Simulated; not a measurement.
# F6CdPt, PBE with spin-orbit coupling: a self-consistent calculation at fixed positions

Program: an electronic-structure code (development build), plane waves with its own PAW datasets. The cell is strained, with displaced atoms. It was generated, and needn't be a real material.

## Input

Lengths are in Å, energies in eV and positions fractional. Keys for the starting density, mixing and convergence are left out.

```yaml
crystal:
  lattice:
    - [5.074091, -0.033478, -0.084538]
    - [-2.566038, 4.45623, 0.095641]
    - [-2.627223, 1.555263, 4.987569]
  atoms:
    - { symbol: F, position: [0.256752, 0.086001, 0.787348] }
    - { symbol: F, position: [0.916104, 0.37219, 0.788969] }
    - { symbol: F, position: [0.618227, 0.746215, 0.794589] }
    - { symbol: F, position: [0.755808, 0.930165, 0.208066] }
    - { symbol: F, position: [0.070885, 0.621899, 0.210374] }
    - { symbol: F, position: [0.37445, 0.253371, 0.208119] }
    - { symbol: Cd, position: [0.486112, 0.498658, 0.50019] }
    - { symbol: Pt, position: [0.009176, 0.006199, 0.993165] }
kpoints:
  mp_grid: { grid: [4, 4, 4], shift: [0.0, 0.0, 0.0] }
magnetization:
  noncollinear: true
  spin_orbit: true
scf:
  occupations: { method: fermi_dirac }
hamiltonian:
  pseudopotentials: { kind: paw_fr }
  xc: pbe
basis:
  ecutwfc: 420
```

## Result

- Free energy: -25661.4226 eV per cell, -3207.6778 eV per atom (its zero depends on the PAW datasets)
- Energy extrapolated to zero smearing: -25661.4226 eV per cell
- Valence electrons: 80
- k-points at the start of the run: 36
- Spin: spinor wavefunctions, with every site's spin moment under 0.01 μB

Electrons near each atom are the smooth valence density's integral over a sphere (radii in Å: F 0.96, Cd 1.40, Pt 1.40). The spheres may overlap, only waves up to 11 Å⁻¹ are summed, and the values aren't ionic charges.

| Atom | Electrons |
|---|---|
| F 1 | 6.75 |
| F 2 | 6.77 |
| F 3 | 6.72 |
| F 4 | 6.69 |
| F 5 | 6.77 |
| F 6 | 6.74 |
| Cd 7 | 18.58 |
| Pt 8 | 17.92 |

Long-wave Fourier components of the smooth valence density, as the integral over the cell of the density times exp(-iG·r), in electrons:

| h k l | d, Å | Re | Im |
|---|---|---|---|
| 0 0 1 | 4.924 | 7.36 | 0.64 |
| 1 -1 -1 | 4.289 | -0.30 | -1.72 |
| 0 1 0 | 4.223 | -0.70 | -1.36 |
| 1 0 0 | 4.180 | -0.58 | -1.88 |
| 0 1 1 | 3.845 | 30.4 | 0.07 |
| 1 0 -1 | 3.795 | 29.6 | 1.22 |
| 1 -1 0 | 3.732 | 30.0 | 0.96 |
| 1 -1 -2 | 2.894 | 22.2 | 0.23 |
| 0 1 -1 | 2.807 | 21.3 | -0.59 |
| 1 0 1 | 2.801 | 21.3 | 0.47 |
| 1 -2 -1 | 2.570 | 5.37 | 0.33 |
| 1 1 0 | 2.542 | 6.68 | 0.35 |
| 2 -1 -1 | 2.536 | 7.19 | 0.81 |
| 0 1 2 | 2.487 | -3.91 | 0.76 |

This state isn't known to be the ground state.
